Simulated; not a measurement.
# ReGd, PBE: a self-consistent calculation at fixed positions

Program: an electronic-structure code (development build), plane waves with its own PAW datasets. The cell is a known structure type with other elements put in, at an estimated volume. It was generated, and needn't be a real material.

## Input

Lengths are in Å, energies in eV and positions fractional. Keys for the starting density, mixing and convergence are left out.

```yaml
crystal:
  lattice:
    - [0.0, 2.847123, 2.847123]
    - [2.847123, 0.0, 2.847123]
    - [2.847123, 2.847123, 0.0]
  atoms:
    - { symbol: Re, position: [0.0, 0.0, 0.0] }
    - { symbol: Gd, position: [0.5, 0.5, 0.5] }
kpoints:
  mp_grid: { grid: [6, 6, 6], shift: [0.0, 0.0, 0.0] }
magnetization:
  spin_polarized: false
scf:
  occupations: { method: fermi_dirac }
  lower_state_search: "off"
hamiltonian:
  pseudopotentials: { kind: paw }
  xc: pbe
basis:
  ecutwfc: 420
```

## Result

- Free energy: -20191.2698 eV per cell, -10095.6349 eV per atom (its zero depends on the PAW datasets)
- Energy extrapolated to zero smearing: -20190.9623 eV per cell
- Valence electrons: 33
- k-points at the start of the run: 16
- Spin: not polarised

Electrons near each atom are the smooth valence density's integral over a sphere (radii in Å: Re 1.40, Gd 1.40). The spheres may overlap, only waves up to 11 Å⁻¹ are summed, and the values aren't ionic charges.

| Atom | Electrons |
|---|---|
| Re 1 | 13.56 |
| Gd 2 | 16.15 |

Long-wave Fourier components of the smooth valence density, as its integral over the cell times exp(-iG·r), in electrons:

| h k l | d, Å | Re | Im |
|---|---|---|---|
| 0 0 1 | 3.288 | -2.32 | 0.00 |
| 0 1 0 | 3.288 | -2.32 | 0.00 |
| 1 0 0 | 3.288 | -2.32 | 0.00 |
| 1 1 1 | 3.288 | -2.32 | 0.00 |
| 0 1 1 | 2.847 | 17.8 | 0.00 |
| 1 0 1 | 2.847 | 17.8 | 0.00 |
| 1 1 0 | 2.847 | 17.8 | 0.00 |
| 0 1 -1 | 2.013 | 11.2 | 0.00 |
| 1 0 -1 | 2.013 | 11.2 | 0.00 |
| 1 1 2 | 2.013 | 11.2 | 0.00 |
| 1 -1 0 | 2.013 | 11.2 | 0.00 |
| 1 2 1 | 2.013 | 11.2 | 0.00 |
| 2 1 1 | 2.013 | 11.2 | 0.00 |
| 0 1 2 | 1.717 | -1.65 | 0.00 |

This state isn't known to be the ground state.
